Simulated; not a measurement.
# AuCrS2, a composed functional: a self-consistent calculation at fixed positions

Program: an electronic-structure code (development build), plane waves with its own PAW datasets. The cell is strained, with displaced atoms. It was generated, and needn't be a real material.

## Input

Lengths are in Å, energies in eV and positions fractional. Keys for the starting density, mixing and convergence are left out.

```yaml
crystal:
  lattice:
    - [1.754963, 3.072619, -0.027372]
    - [-1.775356, 3.084394, -0.026112]
    - [-1.771147, 0.968612, 7.437411]
  atoms:
    - { symbol: Au, position: [0.858813, 0.306263, 0.508167] }
    - { symbol: Cr, position: [0.288746, 0.347201, 0.007409], spin: 3.0 }
    - { symbol: S, position: [0.901966, 0.120795, 0.834405] }
    - { symbol: S, position: [0.726408, 0.571584, 0.151513] }
kpoints:
  mp_grid: { grid: [6, 6, 3], shift: [0, 0, 0] }
magnetization:
  spin_polarized: true
scf:
  occupations: { method: fermi_dirac }
hamiltonian:
  pseudopotentials: { kind: paw }
  xc:
    exchange: pbe
    correlation: pbe
    exx: [{ coeff: 0.374, omega: 0.754 }, { coeff: 0.052 }]
basis:
  ecutwfc: 420
```

## Result

- Free energy: -18337.1143 eV per cell, -4584.2786 eV per atom (its zero depends on the PAW datasets)
- Energy extrapolated to zero smearing: -18337.1142 eV per cell
- Valence electrons: 45
- k-points at the start of the run: 56
- Spin: collinear
- Total spin moment of the cell: about 3.0 μB

Electrons near each atom are the smooth valence density's integral over a sphere (radii in Å: Au 1.40, Cr 1.40, S 1.32). The spheres may overlap, only waves up to 11 Å⁻¹ are summed, and the values aren't ionic charges. The spin moments are the program's own, from other spheres that don't overlap.

| Atom | Electrons | Spin moment, μB |
|---|---|---|
| Au 1 | 17.67 | 0.00 |
| Cr 2 | 13.61 | 2.64 |
| S 3 | 5.46 | -0.07 |
| S 4 | 5.55 | -0.07 |

Long-wave Fourier components of the smooth valence density, as its integral over the cell times exp(-iG·r), in electrons:

| h k l | d, Å | Re | Im |
|---|---|---|---|
| 0 0 1 | 7.445 | 1.17 | 0.56 |
| 0 0 2 | 3.722 | 21.3 | -2.64 |
| 1 1 0 | 3.056 | 1.70 | -6.09 |
| 0 1 1 | 3.039 | 1.02 | 6.82 |
| 1 0 0 | 3.022 | 6.95 | 4.19 |
| 0 1 0 | 2.967 | -9.79 | -19.1 |
| 1 1 1 | 2.954 | -11.9 | 18.7 |
| 1 0 -1 | 2.953 | -8.58 | -18.2 |
| 1 1 -1 | 2.716 | -9.80 | 11.4 |
| 0 1 2 | 2.682 | -8.24 | -12.5 |
| 1 0 1 | 2.669 | -8.12 | -12.5 |
| 0 1 -1 | 2.540 | -3.51 | -0.17 |
| 1 0 -2 | 2.532 | 2.79 | -2.49 |
| 1 1 2 | 2.514 | -2.79 | 0.47 |

This state isn't known to be the ground state.
